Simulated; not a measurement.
# ZnBr2, PBEsol with spin-orbit coupling: a self-consistent calculation at fixed positions

Program: an electronic-structure code (development build), plane waves with its own PAW datasets. The cell is strained, with displaced atoms. It was generated, and needn't be a real material.

## Input

Lengths are in Å, energies in eV and positions fractional. Keys for the starting density, mixing and convergence are left out.

```yaml
crystal:
  lattice:
    - [3.898276, -0.00203, -0.000583]
    - [-1.950896, 3.380252, -0.00055]
    - [0.000243, -2.254369, 6.218819]
  atoms:
    - { symbol: Zn, position: [0.980027, 0.985457, 0.031251] }
    - { symbol: Br, position: [0.378397, 0.612355, 0.758571] }
    - { symbol: Br, position: [0.76603, 0.568887, 0.250459] }
kpoints:
  mp_grid: { grid: [5, 6, 3], shift: [0.5, 0.0, 0.0] }
magnetization:
  noncollinear: true
  spin_orbit: true
scf:
  occupations: { method: fermi_dirac }
hamiltonian:
  pseudopotentials: { kind: paw_fr }
  xc: pbesol
basis:
  ecutwfc: 420
```

## Result

- Free energy: -8756.7162 eV per cell, -2918.9054 eV per atom (its zero depends on the PAW datasets)
- Energy extrapolated to zero smearing: -8756.7162 eV per cell
- Valence electrons: 26
- k-points at the start of the run: 46
- Spin: spinor wavefunctions, with every site's spin moment under 0.01 μB

Electrons near each atom are the smooth valence density's integral over a sphere (radii in Å: Zn 1.40, Br 1.40). The spheres may overlap, only waves up to 11 Å⁻¹ are summed, and the values aren't ionic charges.

| Atom | Electrons |
|---|---|
| Zn 1 | 11.08 |
| Br 2 | 6.03 |
| Br 3 | 6.06 |

Long-wave Fourier components of the smooth valence density, as its integral over the cell times exp(-iG·r), in electrons:

| h k l | d, Å | Re | Im |
|---|---|---|---|
| 0 0 1 | 6.218 | 10.8 | -2.02 |
| 0 1 -1 | 3.325 | 9.01 | 2.11 |
| 1 -1 0 | 3.324 | 10.2 | 0.48 |
| 1 0 0 | 3.321 | 6.57 | 2.15 |
| 0 1 0 | 3.177 | 3.35 | 4.20 |
| 1 -1 1 | 3.176 | 2.42 | -1.92 |
| 1 0 -1 | 3.174 | 2.72 | 5.25 |
| 0 0 2 | 3.109 | 1.85 | -2.93 |
| 0 1 -2 | 2.737 | 11.1 | 1.47 |
| 1 -1 -1 | 2.736 | 12.3 | 2.49 |
| 1 0 1 | 2.734 | 11.7 | -2.57 |
| 1 -1 2 | 2.504 | 5.95 | -2.72 |
| 0 1 1 | 2.504 | 6.94 | -0.37 |
| 1 0 -2 | 2.504 | 7.48 | 3.35 |

This state isn't known to be the ground state.
